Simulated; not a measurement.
# Ba2Br2F2, a composed functional: a self-consistent calculation at fixed positions

Program: an electronic-structure code (development build), plane waves with its own PAW datasets. The cell matches entry 9011174 of the Crystallography Open Database, at 0.992 times its volume per atom.

## Input

Lengths are in Å, energies in eV and positions fractional. Keys for the starting density, mixing and convergence are left out.

```yaml
crystal:
  lattice:
    - [4.495755, 0.0, 0.0]
    - [0.0, 4.495755, 0.0]
    - [0.0, 0.0, 7.420788]
  atoms:
    - { symbol: Ba, position: [0.25, 0.25, 0.1911] }
    - { symbol: Ba, position: [0.75, 0.75, 0.8089] }
    - { symbol: Br, position: [0.25, 0.25, 0.6497] }
    - { symbol: Br, position: [0.75, 0.75, 0.3503] }
    - { symbol: F, position: [0.75, 0.25, 0.0] }
    - { symbol: F, position: [0.25, 0.75, 0.0] }
kpoints:
  mp_grid: { grid: [4, 4, 3], shift: [0.5, 0.5, 0.0] }
magnetization:
  spin_polarized: false
scf:
  occupations: { method: gaussian, width: 0.2097 }
  lower_state_search: "off"
hamiltonian:
  pseudopotentials: { kind: paw }
  xc: { exchange: { slater: 0.56, pbe: 0.44 }, correlation: pbesol }
basis:
  ecutwfc: 420
```

## Result

- Free energy: -18699.7425 eV per cell, -3116.6237 eV per atom (its zero depends on the PAW datasets)
- Energy extrapolated to zero smearing: -18699.7425 eV per cell
- Valence electrons: 48
- k-points at the start of the run: 6
- Spin: not polarised

Electrons near each atom are the smooth valence density's integral over a sphere (radii in Å: Ba 1.40, Br 1.40, F 0.96). The spheres may overlap, only waves up to 11 Å⁻¹ are summed, and the values aren't ionic charges.

| Atom | Electrons |
|---|---|
| Ba 1 | 7.33 |
| Ba 2 | 7.33 |
| Br 3 | 6.08 |
| Br 4 | 6.08 |
| F 5 | 6.67 |
| F 6 | 6.67 |

Long-wave Fourier components of the smooth valence density, as its integral over the cell times exp(-iG·r), in electrons:

| h k l | d, Å | Re | Im |
|---|---|---|---|
| 0 0 1 | 7.421 | 12.2 | 0.00 |
| 0 1 1 | 3.845 | -2.53 | 0.00 |
| 0 1 -1 | 3.845 | 2.53 | 0.00 |
| 1 0 1 | 3.845 | -2.53 | 0.00 |
| 1 0 -1 | 3.845 | 2.53 | 0.00 |
| 0 0 2 | 3.710 | 2.66 | 0.00 |
| 1 1 0 | 3.179 | -2.61 | 0.00 |
| 1 -1 0 | 3.179 | 2.61 | 0.00 |
| 1 1 1 | 2.922 | 11.7 | 0.00 |
| 1 1 -1 | 2.922 | 11.7 | 0.00 |
| 1 -1 1 | 2.922 | -11.7 | 0.00 |
| 1 -1 -1 | 2.922 | -11.7 | 0.00 |
| 0 1 2 | 2.862 | -9.20 | 0.00 |
| 0 1 -2 | 2.862 | 9.20 | 0.00 |

This state isn't known to be the ground state.
